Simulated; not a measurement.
# Bi4Au4, a composed functional: a self-consistent calculation at fixed positions

Program: an electronic-structure code (development build), plane waves with its own PAW datasets. The cell is a known structure type with other elements put in, then strained and with its atoms displaced. It was generated, and needn't be a real material.

## Input

Lengths are in Å, energies in eV and positions fractional. Keys for the starting density, mixing and convergence are left out.

```yaml
crystal:
  lattice:
    - [5.447988, -0.008782, 0.022171]
    - [-0.00716, 4.445793, -0.039357]
    - [0.033612, -0.073179, 8.229643]
  atoms:
    - { symbol: Bi, position: [0.206242, 0.454112, 0.200511] }
    - { symbol: Bi, position: [0.727648, 0.479858, 0.808883] }
    - { symbol: Au, position: [0.243843, 0.996942, 0.428189] }
    - { symbol: Au, position: [0.742054, 0.049463, 0.56059] }
    - { symbol: Bi, position: [0.271661, 0.977279, 0.787921] }
    - { symbol: Bi, position: [0.755806, 0.018967, 0.26112] }
    - { symbol: Au, position: [0.996536, 0.466242, 0.481712] }
    - { symbol: Au, position: [0.477014, 0.487389, 0.52055] }
kpoints:
  mp_grid: { grid: [4, 4, 3], shift: [0.0, 0.5, 0.0] }
magnetization:
  spin_polarized: false
scf:
  occupations: { method: fermi_dirac }
  lower_state_search: "off"
hamiltonian:
  pseudopotentials: { kind: paw }
  xc: { exchange: r2scan, correlation: pbesol }
basis:
  ecutwfc: 500
```

## Result

- Free energy: -102409.2729 eV per cell, -12801.1591 eV per atom (its zero depends on the PAW datasets)
- Energy extrapolated to zero smearing: -102409.2309 eV per cell
- Valence electrons: 136
- k-points at the start of the run: 24
- Spin: not polarised

Electrons near each atom are the smooth valence density's integral over a sphere (radii in Å: Bi 1.40, Au 1.40). The spheres may overlap, only waves up to 11 Å⁻¹ are summed, and the values aren't ionic charges.

| Atom | Electrons |
|---|---|
| Bi 1 | 12.91 |
| Bi 2 | 12.84 |
| Au 3 | 18.20 |
| Au 4 | 18.39 |
| Bi 5 | 12.73 |
| Bi 6 | 12.92 |
| Au 7 | 18.36 |
| Au 8 | 18.22 |

Long-wave Fourier components of the smooth valence density, as its integral over the cell times exp(-iG·r), in electrons:

| h k l | d, Å | Re | Im |
|---|---|---|---|
| 0 0 1 | 8.229 | -56.2 | -1.50 |
| 1 0 0 | 5.448 | 0.35 | -1.57 |
| 1 0 1 | 4.559 | -10.7 | -11.6 |
| 1 0 -1 | 4.526 | 10.6 | 9.16 |
| 0 1 0 | 4.445 | -0.04 | -12.9 |
| 0 0 2 | 4.114 | 12.3 | 8.08 |
| 0 1 -1 | 3.940 | 0.15 | 8.79 |
| 0 1 1 | 3.882 | -4.92 | 5.09 |
| 1 -1 0 | 3.449 | -7.12 | 2.81 |
| 1 1 0 | 3.439 | 3.19 | -1.72 |
| 1 0 2 | 3.296 | 9.91 | 3.52 |
| 1 0 -2 | 3.270 | -10.4 | -4.80 |
| 1 -1 1 | 3.203 | 25.8 | -5.97 |
| 1 1 -1 | 3.183 | -24.4 | -12.0 |

This state isn't known to be the ground state.
